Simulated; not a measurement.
# Pb4Mg4Bi2, LDA: a self-consistent calculation at fixed positions

Program: an electronic-structure code (development build), plane waves with its own PAW datasets. The cell is a known structure type with other elements put in, at an estimated volume. It was generated, and needn't be a real material.

## Input

Lengths are in Å, energies in eV and positions fractional. Keys for the starting density, mixing and convergence are left out.

```yaml
crystal:
  lattice:
    - [4.984135, 0.0, 0.0]
    - [0.0, 4.984135, 0.0]
    - [0.0, 0.0, 12.071575]
  atoms:
    - { symbol: Pb, position: [0.0, 0.5, 0.867] }
    - { symbol: Pb, position: [0.5, 0.0, 0.133] }
    - { symbol: Mg, position: [0.0, 0.0, 0.0] }
    - { symbol: Mg, position: [0.5, 0.5, 0.0] }
    - { symbol: Mg, position: [0.0, 0.5, 0.631] }
    - { symbol: Mg, position: [0.5, 0.0, 0.369] }
    - { symbol: Bi, position: [0.0, 0.5, 0.253] }
    - { symbol: Bi, position: [0.5, 0.0, 0.747] }
    - { symbol: Pb, position: [0.0, 0.0, 0.5] }
    - { symbol: Pb, position: [0.5, 0.5, 0.5] }
kpoints:
  mp_grid: { grid: [4, 4, 2], shift: [0.5, 0.5, 0.5] }
magnetization:
  spin_polarized: false
scf:
  occupations: { method: methfessel_paxton, width: 0.0166 }
  lower_state_search: "off"
hamiltonian:
  pseudopotentials: { kind: paw }
  xc: lda
basis:
  ecutwfc: 420
```

## Result

- Free energy: -78185.8965 eV per cell, -7818.5897 eV per atom (its zero depends on the PAW datasets)
- Energy extrapolated to zero smearing: -78185.8965 eV per cell
- Valence electrons: 126
- k-points at the start of the run: 3
- Spin: not polarised

Electrons near each atom are the smooth valence density's integral over a sphere (radii in Å: Pb 1.40, Mg 1.40, Bi 1.40). The spheres may overlap, only waves up to 11 Å⁻¹ are summed, and the values aren't ionic charges.

| Atom | Electrons |
|---|---|
| Pb 1 | 12.11 |
| Pb 2 | 12.11 |
| Mg 3 | 8.84 |
| Mg 4 | 8.84 |
| Mg 5 | 8.92 |
| Mg 6 | 8.92 |
| Bi 7 | 12.67 |
| Bi 8 | 12.67 |
| Pb 9 | 12.07 |
| Pb 10 | 12.07 |

Long-wave Fourier components of the smooth valence density, as its integral over the cell times exp(-iG·r), in electrons:

| h k l | d, Å | Re | Im |
|---|---|---|---|
| 0 0 1 | 12.072 | -3.14 | 0.00 |
| 0 0 2 | 6.036 | 12.5 | 0.00 |
| 0 1 1 | 4.607 | 0.00 | -5.48 |
| 0 1 -1 | 4.607 | 0.00 | 5.48 |
| 1 0 1 | 4.607 | 0.00 | 5.48 |
| 1 0 -1 | 4.607 | 0.00 | -5.48 |
| 0 0 3 | 4.024 | -5.35 | 0.00 |
| 0 1 2 | 3.843 | 0.00 | -3.76 |
| 0 1 -2 | 3.843 | 0.00 | 3.76 |
| 1 0 2 | 3.843 | 0.00 | 3.76 |
| 1 0 -2 | 3.843 | 0.00 | -3.76 |
| 1 1 0 | 3.524 | -18.5 | 0.00 |
| 1 -1 0 | 3.524 | -18.5 | 0.00 |
| 1 1 1 | 3.383 | -2.81 | 0.00 |

This state isn't known to be the ground state.
